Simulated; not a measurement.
# Li2Au2, a composed functional: a self-consistent calculation at fixed positions

Program: an electronic-structure code (development build), plane waves with its own PAW datasets. The cell is a known structure type with other elements put in, then strained and with its atoms displaced. It was generated, and needn't be a real material.

## Input

Lengths are in Å, energies in eV and positions fractional. Keys for the starting density, mixing and convergence are left out.

```yaml
crystal:
  lattice:
    - [0.014005, 3.149397, 3.072708]
    - [3.136124, -0.047097, 3.13381]
    - [3.068361, 3.142736, 0.020666]
  atoms:
    - { symbol: Li, position: [0.477082, 0.476427, 0.494229] }
    - { symbol: Li, position: [0.7312, 0.730102, 0.739156] }
    - { symbol: Au, position: [0.036061, 0.976787, 0.947491] }
    - { symbol: Au, position: [0.19843, 0.283673, 0.259225] }
kpoints:
  mp_grid: { grid: [5, 5, 5], shift: [0.5, 0.0, 0.5] }
magnetization:
  spin_polarized: false
scf:
  occupations: { method: fermi_dirac }
  lower_state_search: "off"
hamiltonian:
  pseudopotentials: { kind: paw }
  xc: { exchange: rpw86, correlation: pbe }
basis:
  ecutwfc: 420
```

## Result

- Free energy: -26871.6268 eV per cell, -6717.9067 eV per atom (its zero depends on the PAW datasets)
- Energy extrapolated to zero smearing: -26871.6042 eV per cell
- Valence electrons: 44
- k-points at the start of the run: 63
- Spin: not polarised

Electrons near each atom are the smooth valence density's integral over a sphere (radii in Å: Li 1.40, Au 1.40). The spheres may overlap, only waves up to 11 Å⁻¹ are summed, and the values aren't ionic charges.

| Atom | Electrons |
|---|---|
| Li 1 | 2.90 |
| Li 2 | 2.89 |
| Au 3 | 18.04 |
| Au 4 | 18.04 |

Long-wave Fourier components of the smooth valence density, as its integral over the cell times exp(-iG·r), in electrons:

| h k l | d, Å | Re | Im |
|---|---|---|---|
| 0 1 0 | 3.669 | 8.28 | -9.58 |
| 1 1 1 | 3.597 | 11.0 | 14.1 |
| 1 0 0 | 3.574 | 15.1 | -14.0 |
| 0 0 1 | 3.563 | 9.68 | -7.03 |
| 1 0 1 | 3.169 | 0.37 | -1.98 |
| 0 1 1 | 3.094 | -0.90 | 8.70 |
| 1 1 0 | 3.092 | 0.01 | -2.23 |
| 1 -1 0 | 2.233 | 18.0 | 1.20 |
| 0 1 -1 | 2.227 | 19.5 | -2.53 |
| 1 2 1 | 2.216 | 18.6 | 3.27 |
| 2 1 1 | 2.199 | 18.5 | 4.54 |
| 1 1 2 | 2.195 | 17.9 | 5.56 |
| 1 0 -1 | 2.159 | 17.1 | -0.99 |
| 1 -1 1 | 1.923 | 8.02 | -4.69 |

This state isn't known to be the ground state.
